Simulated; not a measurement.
# LiSi3Pd, PBE with spin-orbit coupling: a self-consistent calculation at fixed positions

Program: an electronic-structure code (development build), plane waves with its own PAW datasets. The cell is strained, with displaced atoms. It was generated, and needn't be a real material.

## Input

Lengths are in Å, energies in eV and positions fractional. Keys for the starting density, mixing and convergence are left out.

```yaml
crystal:
  lattice:
    - [0.015536, 4.123217, -0.08961]
    - [4.076124, 0.015536, 0.024773]
    - [2.014338, 2.183292, -5.294963]
  atoms:
    - { symbol: Li, position: [0.651741, 0.627242, 0.71061] }
    - { symbol: Si, position: [0.80039, 0.170431, 0.512248] }
    - { symbol: Si, position: [0.300595, 0.723293, 0.504281] }
    - { symbol: Pd, position: [0.990088, 0.017241, 0.069903] }
    - { symbol: Si, position: [0.367421, 0.417778, 0.216982] }
kpoints:
  mp_grid: { grid: [5, 5, 4], shift: [0.5, 0.0, 0.0] }
magnetization:
  noncollinear: true
  spin_orbit: true
scf:
  occupations: { method: fermi_dirac, width: 0.0229 }
hamiltonian:
  pseudopotentials: { kind: paw_fr }
  xc: pbe
basis:
  ecutwfc: 420
```

## Result

- Free energy: -9084.5851 eV per cell, -1816.9170 eV per atom (its zero depends on the PAW datasets)
- Energy extrapolated to zero smearing: -9084.5828 eV per cell
- Valence electrons: 33
- k-points at the start of the run: 51
- Spin: spinor wavefunctions, with every site's spin moment under 0.01 μB

Electrons near each atom are the smooth valence density's integral over a sphere (radii in Å: Li 1.40, Si 1.40, Pd 1.40). The spheres may overlap, only waves up to 11 Å⁻¹ are summed, and the values aren't ionic charges.

| Atom | Electrons |
|---|---|
| Li 1 | 3.43 |
| Si 2 | 3.28 |
| Si 3 | 3.21 |
| Pd 4 | 16.99 |
| Si 5 | 3.28 |

Long-wave Fourier components of the smooth valence density, as its integral over the cell times exp(-iG·r), in electrons:

| h k l | d, Å | Re | Im |
|---|---|---|---|
| 0 0 1 | 5.258 | 8.68 | -6.48 |
| 1 0 1 | 3.894 | 9.68 | -5.81 |
| 0 1 0 | 3.816 | 11.0 | -0.59 |
| 0 1 1 | 3.785 | 8.79 | -7.74 |
| 1 0 0 | 3.781 | 11.1 | 1.30 |
| 1 1 1 | 2.909 | 10.9 | -5.16 |
| 1 -1 0 | 2.886 | 12.4 | 3.13 |
| 1 0 2 | 2.729 | 9.32 | -7.89 |
| 0 1 -1 | 2.674 | 11.5 | 3.47 |
| 0 1 2 | 2.642 | 7.98 | -8.78 |
| 0 0 2 | 2.629 | 5.82 | -9.25 |
| 1 0 -1 | 2.615 | 11.1 | 5.18 |
| 1 -1 1 | 2.573 | 10.7 | -2.31 |
| 1 1 2 | 2.570 | 6.75 | -7.20 |

This state isn't known to be the ground state.
